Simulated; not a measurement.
# Mn2Ca6N7, PBE: a self-consistent calculation at fixed positions

Program: an electronic-structure code (development build), plane waves with its own PAW datasets. The cell is a known structure type with other elements put in, then strained and with its atoms displaced. It was generated, and needn't be a real material.

## Input

Lengths are in Å, energies in eV and positions fractional. Keys for the starting density, mixing and convergence are left out.

```yaml
crystal:
  lattice:
    - [4.473955, 2.590338, 3.086774]
    - [-4.502306, 2.600789, 3.119121]
    - [-0.005125, -5.116327, 3.040353]
  atoms:
    - { symbol: Mn, position: [0.354265, 0.396283, 0.37035] }
    - { symbol: Mn, position: [0.617489, 0.610816, 0.61416] }
    - { symbol: Ca, position: [0.183911, 0.337241, 0.907275] }
    - { symbol: Ca, position: [0.89721, 0.17639, 0.367249] }
    - { symbol: Ca, position: [0.375364, 0.865091, 0.229269] }
    - { symbol: Ca, position: [0.778862, 0.658965, 0.089045] }
    - { symbol: Ca, position: [0.131471, 0.828415, 0.636168] }
    - { symbol: Ca, position: [0.644743, 0.104872, 0.761601] }
    - { symbol: "N", position: [0.554244, 0.272326, 0.140033] }
    - { symbol: "N", position: [0.153558, 0.560564, 0.267246] }
    - { symbol: "N", position: [0.30402, 0.172927, 0.550477] }
    - { symbol: "N", position: [0.501362, 0.715783, 0.847604] }
    - { symbol: "N", position: [0.840954, 0.490245, 0.733119] }
    - { symbol: "N", position: [0.741546, 0.822025, 0.460586] }
    - { symbol: "N", position: [0.996089, 0.00158, 0.032104] }
kpoints:
  mp_grid: { grid: [3, 3, 3], shift: [0.0, 0.0, 0.0] }
magnetization:
  spin_polarized: false
scf:
  occupations: { method: fermi_dirac }
  lower_state_search: "off"
hamiltonian:
  pseudopotentials: { kind: paw }
  xc: pbe
basis:
  ecutwfc: 420
```

## Result

- Free energy: -21396.6088 eV per cell, -1426.4406 eV per atom (its zero depends on the PAW datasets)
- Energy extrapolated to zero smearing: -21396.4996 eV per cell
- Valence electrons: 125
- k-points at the start of the run: 14
- Spin: not polarised

Electrons near each atom are the smooth valence density's integral over a sphere (radii in Å: Mn 1.40, Ca 1.40, N 1.02). The spheres may overlap, only waves up to 11 Å⁻¹ are summed, and the values aren't ionic charges.

| Atom | Electrons |
|---|---|
| Mn 1 | 15.66 |
| Mn 2 | 16.36 |
| Ca 3 | 8.64 |
| Ca 4 | 8.68 |
| Ca 5 | 8.68 |
| Ca 6 | 8.84 |
| Ca 7 | 8.60 |
| Ca 8 | 8.64 |
| N 9 | 4.63 |
| N 10 | 4.90 |
| N 11 | 4.85 |
| N 12 | 4.92 |
| N 13 | 4.88 |
| N 14 | 4.88 |
| N 15 | 4.63 |

Long-wave Fourier components of the smooth valence density, as its integral over the cell times exp(-iG·r), in electrons:

| h k l | d, Å | Re | Im |
|---|---|---|---|
| 0 1 0 | 5.989 | -11.7 | 2.73 |
| 1 0 0 | 5.945 | -12.9 | 0.66 |
| 0 0 1 | 5.875 | -14.2 | -1.15 |
| 1 -1 0 | 4.488 | 21.0 | 4.19 |
| 0 1 -1 | 4.465 | 11.1 | -1.71 |
| 1 0 -1 | 4.457 | 20.2 | 3.44 |
| 1 1 0 | 3.993 | -2.16 | -1.78 |
| 0 1 1 | 3.967 | -1.80 | -0.11 |
| 1 0 1 | 3.947 | -4.24 | 0.67 |
| 1 1 -1 | 3.579 | -17.7 | 1.15 |
| 1 -1 -1 | 3.571 | -15.3 | -0.17 |
| 1 -1 1 | 3.562 | -3.51 | -0.39 |
| 1 1 1 | 3.082 | 4.72 | -3.06 |
| 0 2 0 | 2.994 | -7.27 | -2.69 |

This state isn't known to be the ground state.
